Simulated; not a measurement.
# AuSi2, a composed functional: a self-consistent calculation at fixed positions

Program: an electronic-structure code (development build), plane waves with its own PAW datasets. The cell is a known structure type with other elements put in, at an estimated volume. It was generated, and needn't be a real material.

## Input

Lengths are in Å, energies in eV and positions fractional. Keys for the starting density, mixing and convergence are left out.

```yaml
crystal:
  lattice:
    - [3.591476, 0.0, 0.0]
    - [-1.795738, 3.11031, 0.0]
    - [0.0, 0.0, 3.980362]
  atoms:
    - { symbol: Au, position: [0.0, 0.0, 0.0] }
    - { symbol: Si, position: [0.3333, 0.6667, 0.5] }
    - { symbol: Si, position: [0.6666, 0.3333, 0.5] }
kpoints:
  mp_grid: { grid: [6, 6, 5], shift: [0.0, 0.0, 0.5] }
magnetization:
  spin_polarized: false
scf:
  occupations: { method: fermi_dirac }
  lower_state_search: "off"
hamiltonian:
  pseudopotentials: { kind: paw }
  xc: { exchange: r2scan, correlation: pbesol }
basis:
  ecutwfc: 500
```

## Result

- Free energy: -14457.3256 eV per cell, -4819.1085 eV per atom (its zero depends on the PAW datasets)
- Energy extrapolated to zero smearing: -14457.3137 eV per cell
- Valence electrons: 27
- k-points at the start of the run: 39
- Spin: not polarised

Electrons near each atom are the smooth valence density's integral over a sphere (radii in Å: Au 1.40, Si 1.40). The spheres may overlap, only waves up to 11 Å⁻¹ are summed, and the values aren't ionic charges.

| Atom | Electrons |
|---|---|
| Au 1 | 17.96 |
| Si 2 | 4.28 |
| Si 3 | 4.28 |

Long-wave Fourier components of the smooth valence density, as its integral over the cell times exp(-iG·r), in electrons:

| h k l | d, Å | Re | Im |
|---|---|---|---|
| 0 0 1 | 3.980 | 10.3 | 0.00 |
| 0 1 0 | 3.110 | 10.9 | 0.00 |
| 1 0 0 | 3.110 | 10.9 | 0.00 |
| 1 -1 0 | 3.110 | 10.9 | 0.00 |
| 0 1 1 | 2.451 | 10.1 | 0.00 |
| 0 1 -1 | 2.451 | 10.1 | 0.00 |
| 1 0 1 | 2.451 | 10.1 | 0.00 |
| 1 0 -1 | 2.451 | 10.1 | 0.00 |
| 1 -1 1 | 2.451 | 10.1 | 0.00 |
| 1 -1 -1 | 2.451 | 10.1 | 0.00 |
| 0 0 2 | 1.990 | 7.37 | 0.00 |
| 1 1 0 | 1.796 | 5.30 | 0.00 |
| 1 -2 0 | 1.796 | 5.30 | 0.00 |
| 2 -1 0 | 1.796 | 5.30 | 0.00 |

This state isn't known to be the ground state.
